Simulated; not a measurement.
# Re2Br2O2, a composed functional: a self-consistent calculation at fixed positions

Program: an electronic-structure code (development build), plane waves with its own PAW datasets. The cell is a known structure type with other elements put in, at an estimated volume. It was generated, and needn't be a real material.

## Input

Lengths are in Å, energies in eV and positions fractional. Keys for the starting density, mixing and convergence are left out.

```yaml
crystal:
  lattice:
    - [3.69211272, 0.0, 0.0]
    - [0.0, 3.69211272, 0.0]
    - [0.0, 0.0, 7.08752128]
  atoms:
    - { symbol: Re, position: [0.0, 0.5, 0.1789] }
    - { symbol: Re, position: [0.5, 0.0, 0.8211] }
    - { symbol: Br, position: [0.0, 0.5, 0.6183] }
    - { symbol: Br, position: [0.5, 0.0, 0.3817] }
    - { symbol: O, position: [0.0, 0.0, 0.0] }
    - { symbol: O, position: [0.5, 0.5, 0.0] }
kpoints:
  mp_grid: { grid: [5, 5, 3], shift: [0.0, 0.0, 0.0] }
magnetization:
  spin_polarized: false
scf:
  occupations: { method: methfessel_paxton, width: 0.0945 }
  lower_state_search: "off"
hamiltonian:
  pseudopotentials: { kind: paw }
  xc: { exchange: { b88: 0.36, rpbe: 0.64 }, correlation: lyp }
basis:
  ecutwfc: 420
```

## Result

- Free energy: -28467.5193 eV per cell, -4744.5865 eV per atom (its zero depends on the PAW datasets)
- Energy extrapolated to zero smearing: -28467.5194 eV per cell
- Valence electrons: 56
- k-points at the start of the run: 12
- Spin: not polarised

Electrons near each atom are the smooth valence density's integral over a sphere (radii in Å: Re 1.40, Br 1.40, O 0.95). The spheres may overlap, only waves up to 11 Å⁻¹ are summed, and the values aren't ionic charges.

| Atom | Electrons |
|---|---|
| Re 1 | 13.23 |
| Re 2 | 13.23 |
| Br 3 | 6.12 |
| Br 4 | 6.12 |
| O 5 | 5.59 |
| O 6 | 5.59 |

Long-wave Fourier components of the smooth valence density, as its integral over the cell times exp(-iG·r), in electrons:

| h k l | d, Å | Re | Im |
|---|---|---|---|
| 0 0 1 | 7.088 | 14.1 | 0.00 |
| 0 0 2 | 3.544 | -1.61 | 0.00 |
| 0 1 1 | 3.275 | 0.00 | 11.5 |
| 0 1 -1 | 3.275 | 0.00 | -11.5 |
| 1 0 1 | 3.275 | 0.00 | -11.5 |
| 1 0 -1 | 3.275 | 0.00 | 11.5 |
| 1 1 0 | 2.611 | -10.4 | 0.00 |
| 1 -1 0 | 2.611 | -10.4 | 0.00 |
| 0 1 2 | 2.557 | 0.00 | 14.5 |
| 0 1 -2 | 2.557 | 0.00 | -14.5 |
| 1 0 2 | 2.557 | 0.00 | -14.5 |
| 1 0 -2 | 2.557 | 0.00 | 14.5 |
| 1 1 1 | 2.450 | 4.59 | 0.00 |
| 1 1 -1 | 2.450 | 4.59 | 0.00 |

This state isn't known to be the ground state.
